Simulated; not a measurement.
# H2Fe2O3, PBE: a self-consistent calculation at fixed positions

Program: an electronic-structure code (development build), plane waves with its own PAW datasets. The cell is a crystal's, with a point defect. It was generated, and needn't be a real material.

## Input

Lengths are in Å, energies in eV and positions fractional. Keys for the starting density, mixing and convergence are left out.

```yaml
crystal:
  lattice:
    - [3.139967, 0.023053, -0.023256]
    - [1.52286, -6.400742, -0.012797]
    - [0.029412, -0.000723, -3.96299]
  atoms:
    - { symbol: H, position: [0.981437, 0.000615, 0.999999], spin: 0.0 }
    - { symbol: H, position: [0.988921, 0.01174, 0.490111], spin: 0.0 }
    - { symbol: Fe, position: [0.343809, 0.354128, 0.754862], spin: 4.0 }
    - { symbol: Fe, position: [0.657038, 0.658588, 0.260448], spin: 4.0 }
    - { symbol: O, position: [0.68487, 0.582815, 0.712467], spin: 0.0 }
    - { symbol: O, position: [0.906675, 0.14938, 0.748435], spin: 0.0 }
    - { symbol: O, position: [0.087193, 0.864735, 0.242076], spin: 0.0 }
kpoints:
  mp_grid: { grid: [6, 3, 5], shift: [0.5, 0.0, 0.0] }
magnetization:
  spin_polarized: true
  magnetic_field: 21.93
scf:
  occupations: { method: fermi_dirac }
hamiltonian:
  pseudopotentials: { kind: paw }
  xc: pbe
basis:
  ecutwfc: 420
```

## Result

- Free energy: -10692.6415 eV per cell, -1527.5202 eV per atom (its zero depends on the PAW datasets)
- Energy extrapolated to zero smearing: -10692.5843 eV per cell
- Valence electrons: 52
- k-points at the start of the run: 45
- Spin: collinear
- Total spin moment of the cell: about 8.0 μB

Electrons near each atom are the smooth valence density's integral over a sphere (radii in Å: H 0.66, Fe 1.40, O 0.95). The spheres may overlap, only waves up to 11 Å⁻¹ are summed, and the values aren't ionic charges. The spin moments are the program's own, from other spheres that don't overlap.

| Atom | Electrons | Spin moment, μB |
|---|---|---|
| H 1 | 0.62 | 0.01 |
| H 2 | 0.59 | 0.01 |
| Fe 3 | 15.31 | 3.29 |
| Fe 4 | 15.55 | 3.23 |
| O 5 | 5.65 | 0.28 |
| O 6 | 5.68 | 0.11 |
| O 7 | 5.69 | 0.13 |

Long-wave Fourier components of the smooth valence density, as its integral over the cell times exp(-iG·r), in electrons:

| h k l | d, Å | Re | Im |
|---|---|---|---|
| 0 1 0 | 6.412 | -12.9 | 3.13 |
| 0 0 1 | 3.963 | -1.45 | 4.96 |
| 0 1 1 | 3.372 | 25.9 | -6.40 |
| 0 1 -1 | 3.370 | -23.3 | 3.90 |
| 0 2 0 | 3.206 | -6.30 | -3.24 |
| 1 0 0 | 3.060 | -5.76 | 4.37 |
| 1 1 0 | 3.039 | 0.91 | -4.22 |
| 1 -1 0 | 2.548 | 25.3 | -1.42 |
| 1 2 0 | 2.513 | 25.3 | 1.28 |
| 0 2 1 | 2.493 | -8.33 | 4.63 |
| 0 2 -1 | 2.492 | 7.81 | -0.68 |
| 1 0 1 | 2.439 | 9.70 | -3.36 |
| 1 1 1 | 2.429 | -11.9 | 2.18 |
| 1 0 -1 | 2.405 | -8.29 | -0.12 |

This state isn't known to be the ground state.
